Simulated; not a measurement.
# Co2Tb2Ge2, r2SCAN: a self-consistent calculation at fixed positions

Program: an electronic-structure code (development build), plane waves with its own PAW datasets. The cell is a known structure type with other elements put in, at an estimated volume. It was generated, and needn't be a real material.

## Input

Lengths are in Å, energies in eV and positions fractional. Keys for the starting density, mixing and convergence are left out.

```yaml
crystal:
  lattice:
    - [2.14057647, 3.70758241, 0.0]
    - [-2.14057647, 3.70758241, 0.0]
    - [0.0, 0.0, 7.15184999]
  atoms:
    - { symbol: Co, position: [0.3333, 0.3334, 0.7119] }
    - { symbol: Co, position: [0.6666, 0.6667, 0.2119] }
    - { symbol: Tb, position: [0.0, 0.0, 0.0] }
    - { symbol: Tb, position: [0.0, 0.0, 0.5] }
    - { symbol: Ge, position: [0.3333, 0.3334, 0.2752] }
    - { symbol: Ge, position: [0.6666, 0.6667, 0.7752] }
kpoints:
  mp_grid: { grid: [5, 5, 3], shift: [0.0, 0.0, 0.0] }
magnetization:
  spin_polarized: false
scf:
  occupations: { method: methfessel_paxton, width: 0.1522 }
hamiltonian:
  pseudopotentials: { kind: paw }
  xc: r2scan
basis:
  ecutwfc: 500
```

## Result

- Free energy: -38773.8361 eV per cell, -6462.3060 eV per atom (its zero depends on the PAW datasets)
- Energy extrapolated to zero smearing: -38773.8355 eV per cell
- Valence electrons: 100
- k-points at the start of the run: 38 (the crystal's symmetry wasn't imposed)
- Spin: not polarised

Electrons near each atom are the smooth valence density's integral over a sphere (radii in Å: Co 1.39, Tb 1.40, Ge 1.40). The spheres may overlap, only waves up to 11 Å⁻¹ are summed, and the values aren't ionic charges.

| Atom | Electrons |
|---|---|
| Co 1 | 16.69 |
| Co 2 | 16.69 |
| Tb 3 | 16.80 |
| Tb 4 | 16.80 |
| Ge 5 | 13.17 |
| Ge 6 | 13.17 |

Long-wave Fourier components of the smooth valence density, as its integral over the cell times exp(-iG·r), in electrons:

| h k l | d, Å | Re | Im |
|---|---|---|---|
| 1 0 0 | 3.708 | 2.00 | -0.01 |
| 0 1 0 | 3.708 | 2.00 | 0.01 |
| 1 1 0 | 3.708 | 2.01 | 0.00 |
| 0 0 2 | 3.576 | -18.5 | -6.05 |
| 1 0 1 | 3.292 | 4.79 | 8.26 |
| 1 0 -1 | 3.292 | -4.79 | 8.26 |
| 0 1 1 | 3.292 | 4.79 | 8.26 |
| 0 1 -1 | 3.292 | -4.79 | 8.26 |
| 1 1 1 | 3.292 | -4.79 | -8.26 |
| 1 1 -1 | 3.292 | 4.79 | -8.26 |
| 1 0 2 | 2.574 | 38.9 | 2.60 |
| 1 0 -2 | 2.574 | 38.9 | -2.59 |
| 0 1 2 | 2.574 | 38.9 | 2.59 |
| 0 1 -2 | 2.574 | 38.9 | -2.60 |

This state isn't known to be the ground state.
